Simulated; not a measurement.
# Ga3SbNi8Hf4, r2SCAN: a self-consistent calculation at fixed positions

Program: an electronic-structure code (development build), plane waves with its own PAW datasets. The cell is a crystal's, with a point defect. It was generated, and needn't be a real material.

## Input

Lengths are in Å, energies in eV and positions fractional. Keys for the starting density, mixing and convergence are left out.

```yaml
crystal:
  lattice:
    - [-2.986187, -0.136004, 3.05403]
    - [3.075893, -6.086249, 3.415745]
    - [3.221595, 5.959943, 3.017431]
  atoms:
    - { symbol: Ga, position: [0.952982, 0.982802, 0.98434] }
    - { symbol: Sb, position: [0.067458, 0.47066, 0.506935] }
    - { symbol: Ga, position: [0.559741, 0.018955, 0.493948] }
    - { symbol: Ga, position: [0.467808, 0.49136, 0.006673] }
    - { symbol: Ni, position: [0.007198, 0.136976, 0.382304], spin: 2.0 }
    - { symbol: Ni, position: [0.992385, 0.585271, 0.886567], spin: 2.0 }
    - { symbol: Ni, position: [0.512685, 0.132801, 0.889847], spin: 2.0 }
    - { symbol: Ni, position: [0.536577, 0.608641, 0.378099], spin: 2.0 }
    - { symbol: Ni, position: [0.966468, 0.40143, 0.116262], spin: 2.0 }
    - { symbol: Ni, position: [0.066269, 0.857908, 0.606845], spin: 2.0 }
    - { symbol: Ni, position: [0.559019, 0.38535, 0.638751], spin: 2.0 }
    - { symbol: Ni, position: [0.488309, 0.900228, 0.081108], spin: 2.0 }
    - { symbol: Hf, position: [0.035928, 0.235942, 0.733021] }
    - { symbol: Hf, position: [0.039068, 0.76518, 0.205774] }
    - { symbol: Hf, position: [0.500387, 0.249416, 0.238214] }
    - { symbol: Hf, position: [0.502109, 0.749344, 0.740908] }
kpoints:
  mp_grid: { grid: [4, 3, 3], shift: [0.5, 0.5, 0.5] }
magnetization:
  spin_polarized: true
scf:
  occupations: { method: fermi_dirac }
hamiltonian:
  pseudopotentials: { kind: paw }
  xc: r2scan
basis:
  ecutwfc: 500
```

## Result

- Free energy: -127569.9594 eV per cell, -7973.1225 eV per atom (its zero depends on the PAW datasets)
- Energy extrapolated to zero smearing: -127569.8329 eV per cell
- Valence electrons: 302
- k-points at the start of the run: 18
- Spin: collinear, with every site's spin moment under 0.01 μB

Electrons near each atom are the smooth valence density's integral over a sphere (radii in Å: Ga 1.40, Sb 1.40, Ni 1.38, Hf 1.40). The spheres may overlap, only waves up to 11 Å⁻¹ are summed, and the values aren't ionic charges.

| Atom | Electrons |
|---|---|
| Ga 1 | 12.40 |
| Sb 2 | 13.49 |
| Ga 3 | 12.18 |
| Ga 4 | 12.44 |
| Ni 5 | 18.05 |
| Ni 6 | 18.05 |
| Ni 7 | 17.97 |
| Ni 8 | 17.76 |
| Ni 9 | 17.90 |
| Ni 10 | 17.84 |
| Ni 11 | 18.10 |
| Ni 12 | 18.09 |
| Hf 13 | 24.25 |
| Hf 14 | 24.10 |
| Hf 15 | 24.18 |
| Hf 16 | 24.18 |

Long-wave Fourier components of the smooth valence density, as its integral over the cell times exp(-iG·r), in electrons:

| h k l | d, Å | Re | Im |
|---|---|---|---|
| 0 1 0 | 7.302 | -4.41 | -7.26 |
| 0 0 1 | 7.110 | 7.46 | 4.30 |
| 0 1 -1 | 6.012 | 3.35 | 7.85 |
| 0 1 1 | 4.499 | 0.00 | 5.60 |
| 1 0 0 | 4.264 | -1.30 | -2.88 |
| 1 1 0 | 3.774 | 5.70 | -0.59 |
| 0 2 -1 | 3.700 | 9.07 | 8.36 |
| 1 0 -1 | 3.691 | -3.37 | 4.19 |
| 0 2 0 | 3.651 | -23.5 | 4.90 |
| 0 1 -2 | 3.624 | -4.84 | 4.13 |
| 1 0 1 | 3.623 | -0.57 | 1.20 |
| 1 -1 0 | 3.597 | -10.2 | -3.83 |
| 1 1 -1 | 3.587 | -54.1 | 19.5 |
| 0 0 2 | 3.555 | -16.7 | -15.9 |

This state isn't known to be the ground state.
